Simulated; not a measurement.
# Br2La, PBE: a self-consistent calculation at fixed positions

Program: an electronic-structure code (development build), plane waves with its own PAW datasets. The cell is a known structure type with other elements put in, at an estimated volume. It was generated, and needn't be a real material.

## Input

Lengths are in Å, energies in eV and positions fractional. Keys for the starting density, mixing and convergence are left out.

```yaml
crystal:
  lattice:
    - [3.732171, 0.0, 0.0]
    - [-1.866085, 3.232157, 0.0]
    - [-1.866085, 1.077386, 7.128866]
  atoms:
    - { symbol: Br, position: [0.421, 0.579, 0.263] }
    - { symbol: La, position: [0.0, 0.0, 0.0] }
    - { symbol: Br, position: [0.246, 0.754, 0.738] }
kpoints:
  mp_grid: { grid: [6, 6, 3], shift: [0.0, 0.0, 0.5] }
magnetization:
  spin_polarized: false
scf:
  occupations: { method: fermi_dirac }
  lower_state_search: "off"
hamiltonian:
  pseudopotentials: { kind: paw }
  xc: pbe
basis:
  ecutwfc: 420
```

## Result

- Free energy: -11820.9763 eV per cell, -3940.3254 eV per atom (its zero depends on the PAW datasets)
- Energy extrapolated to zero smearing: -11820.9228 eV per cell
- Valence electrons: 25
- k-points at the start of the run: 34
- Spin: not polarised

Electrons near each atom are the smooth valence density's integral over a sphere (radii in Å: Br 1.40, La 1.40). The spheres may overlap, only waves up to 11 Å⁻¹ are summed, and the values aren't ionic charges.

| Atom | Electrons |
|---|---|
| Br 1 | 6.21 |
| La 2 | 8.42 |
| Br 3 | 6.22 |

Long-wave Fourier components of the smooth valence density, as the integral over the cell of the density times exp(-iG·r), in electrons:

| h k l | d, Å | Re | Im |
|---|---|---|---|
| 0 0 1 | 7.129 | 7.97 | 0.00 |
| 0 0 2 | 3.564 | -2.14 | 0.05 |
| 1 0 0 | 3.196 | 1.71 | -4.72 |
| 1 -1 -1 | 3.196 | 1.71 | 4.72 |
| 0 1 0 | 3.196 | 1.71 | 4.72 |
| 1 0 -1 | 3.094 | 2.84 | -2.41 |
| 0 1 1 | 3.094 | 2.84 | 2.41 |
| 1 -1 0 | 3.094 | 2.84 | 2.41 |
| 0 1 -1 | 2.766 | 4.87 | -2.42 |
| 1 0 1 | 2.766 | 4.87 | 2.42 |
| 1 -1 -2 | 2.766 | 4.87 | -2.42 |
| 1 0 -2 | 2.579 | 4.86 | 3.27 |
| 0 1 2 | 2.579 | 4.86 | -3.27 |
| 1 -1 1 | 2.579 | 4.86 | -3.27 |

This state isn't known to be the ground state.
